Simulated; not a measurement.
# N2Cd, PBEsol with spin-orbit coupling: a self-consistent calculation at fixed positions

Program: an electronic-structure code (development build), plane waves with its own PAW datasets. The cell is a known structure type with other elements put in, at an estimated volume. It was generated, and needn't be a real material.

## Input

Lengths are in Å, energies in eV and positions fractional. Keys for the starting density, mixing and convergence are left out.

```yaml
crystal:
  lattice:
    - [0.0, 2.53492, 2.53492]
    - [2.53492, 0.0, 2.53492]
    - [2.53492, 2.53492, 0.0]
  atoms:
    - { symbol: "N", position: [0.25, 0.25, 0.25] }
    - { symbol: "N", position: [0.75, 0.75, 0.75] }
    - { symbol: Cd, position: [0.0, 0.0, 0.0] }
kpoints:
  mp_grid: { grid: [6, 6, 6], shift: [0.0, 0.0, 0.0] }
magnetization:
  noncollinear: true
  spin_orbit: true
scf:
  occupations: { method: fermi_dirac, width: 0.127 }
hamiltonian:
  pseudopotentials: { kind: paw_fr }
  xc: pbesol
basis:
  ecutwfc: 420
```

## Result

- Free energy: -8937.1524 eV per cell, -2979.0508 eV per atom (its zero depends on the PAW datasets)
- Energy extrapolated to zero smearing: -8937.0839 eV per cell
- Valence electrons: 30
- k-points at the start of the run: 16
- Spin: spinor wavefunctions, with every site's spin moment under 0.01 μB

Electrons near each atom are the smooth valence density's integral over a sphere (radii in Å: N 1.02, Cd 1.40). The spheres may overlap, only waves up to 11 Å⁻¹ are summed, and the values aren't ionic charges.

| Atom | Electrons |
|---|---|
| N 1 | 4.54 |
| N 2 | 4.54 |
| Cd 3 | 19.34 |

Long-wave Fourier components of the smooth valence density, as its integral over the cell times exp(-iG·r), in electrons:

| h k l | d, Å | Re | Im |
|---|---|---|---|
| 0 0 1 | 2.927 | 13.2 | 0.00 |
| 0 1 0 | 2.927 | 13.2 | 0.00 |
| 1 0 0 | 2.927 | 13.2 | 0.00 |
| 1 1 1 | 2.927 | 13.2 | 0.00 |
| 0 1 1 | 2.535 | 6.23 | 0.00 |
| 1 0 1 | 2.535 | 6.23 | 0.00 |
| 1 1 0 | 2.535 | 6.23 | 0.00 |
| 0 1 -1 | 1.792 | 11.1 | 0.00 |
| 1 0 -1 | 1.792 | 11.1 | 0.00 |
| 1 1 2 | 1.792 | 11.1 | 0.00 |
| 1 2 1 | 1.792 | 11.1 | 0.00 |
| 1 -1 0 | 1.792 | 11.1 | 0.00 |
| 2 1 1 | 1.792 | 11.1 | 0.00 |
| 0 1 2 | 1.529 | 6.04 | 0.00 |

This state isn't known to be the ground state.
